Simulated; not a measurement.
# N2C4H6, PBE: a self-consistent calculation at fixed positions

Program: an electronic-structure code (development build), plane waves with its own PAW datasets. The cell matches entry 2103497 of the Crystallography Open Database, at 0.984 times its volume per atom.

## Input

Lengths are in Å, energies in eV and positions fractional. Keys for the starting density, mixing and convergence are left out.

```yaml
crystal:
  lattice:
    - [3.076727, 2.62668, 0.0]
    - [3.076727, -2.62668, 0.0]
    - [0.0, 0.0, -7.844236]
  atoms:
    - { symbol: "N", position: [0.438, 0.562, 0.0974] }
    - { symbol: "N", position: [0.562, 0.438, 0.5974] }
    - { symbol: C, position: [0.0776, 0.9224, 0.8757] }
    - { symbol: C, position: [0.9224, 0.0776, 0.3757] }
    - { symbol: C, position: [0.2762, 0.7238, 0.0] }
    - { symbol: C, position: [0.7238, 0.2762, 0.5] }
    - { symbol: H, position: [0.896, 0.104, 0.92] }
    - { symbol: H, position: [0.104, 0.896, 0.42] }
    - { symbol: H, position: [0.236, 0.062, 0.799] }
    - { symbol: H, position: [0.764, 0.938, 0.299] }
    - { symbol: H, position: [0.938, 0.764, 0.799] }
    - { symbol: H, position: [0.062, 0.236, 0.299] }
kpoints:
  mp_grid: { grid: [5, 5, 3], shift: [0.5, 0.5, 0.0] }
magnetization:
  spin_polarized: false
scf:
  occupations: { method: fermi_dirac, width: 0.0679 }
  lower_state_search: "off"
hamiltonian:
  pseudopotentials: { kind: paw }
  xc: pbe
basis:
  ecutwfc: 420
```

## Result

- Free energy: -1866.5611 eV per cell, -155.5468 eV per atom (its zero depends on the PAW datasets)
- Energy extrapolated to zero smearing: -1866.5611 eV per cell
- Valence electrons: 32
- k-points at the start of the run: 18
- Spin: not polarised

Electrons near each atom are the smooth valence density's integral over a sphere (radii in Å: N 1.02, C 1.06, H 0.66). The spheres may overlap, only waves up to 11 Å⁻¹ are summed, and the values aren't ionic charges.

| Atom | Electrons |
|---|---|
| N 1 | 5.32 |
| N 2 | 5.32 |
| C 3 | 4.82 |
| C 4 | 4.82 |
| C 5 | 5.00 |
| C 6 | 5.00 |
| H 7 | 0.96 |
| H 8 | 0.96 |
| H 9 | 0.85 |
| H 10 | 0.85 |
| H 11 | 0.85 |
| H 12 | 0.85 |

Long-wave Fourier components of the smooth valence density, as its integral over the cell times exp(-iG·r), in electrons:

| h k l | d, Å | Re | Im |
|---|---|---|---|
| 0 1 0 | 3.995 | -0.47 | 0.00 |
| 1 0 0 | 3.995 | -0.47 | 0.00 |
| 0 0 2 | 3.922 | 6.63 | 1.20 |
| 0 1 1 | 3.560 | -0.63 | 8.79 |
| 0 1 -1 | 3.560 | 0.63 | 8.79 |
| 1 0 1 | 3.560 | 0.63 | -8.79 |
| 1 0 -1 | 3.560 | -0.63 | -8.79 |
| 1 1 0 | 3.077 | 17.1 | 0.00 |
| 0 1 2 | 2.799 | -3.14 | 11.1 |
| 0 1 -2 | 2.799 | -3.14 | -11.1 |
| 1 0 2 | 2.799 | -3.14 | 11.1 |
| 1 0 -2 | 2.799 | -3.14 | -11.1 |
| 1 -1 0 | 2.627 | 4.47 | 0.00 |
| 1 -1 1 | 2.491 | 5.79 | 2.56 |

This state isn't known to be the ground state.
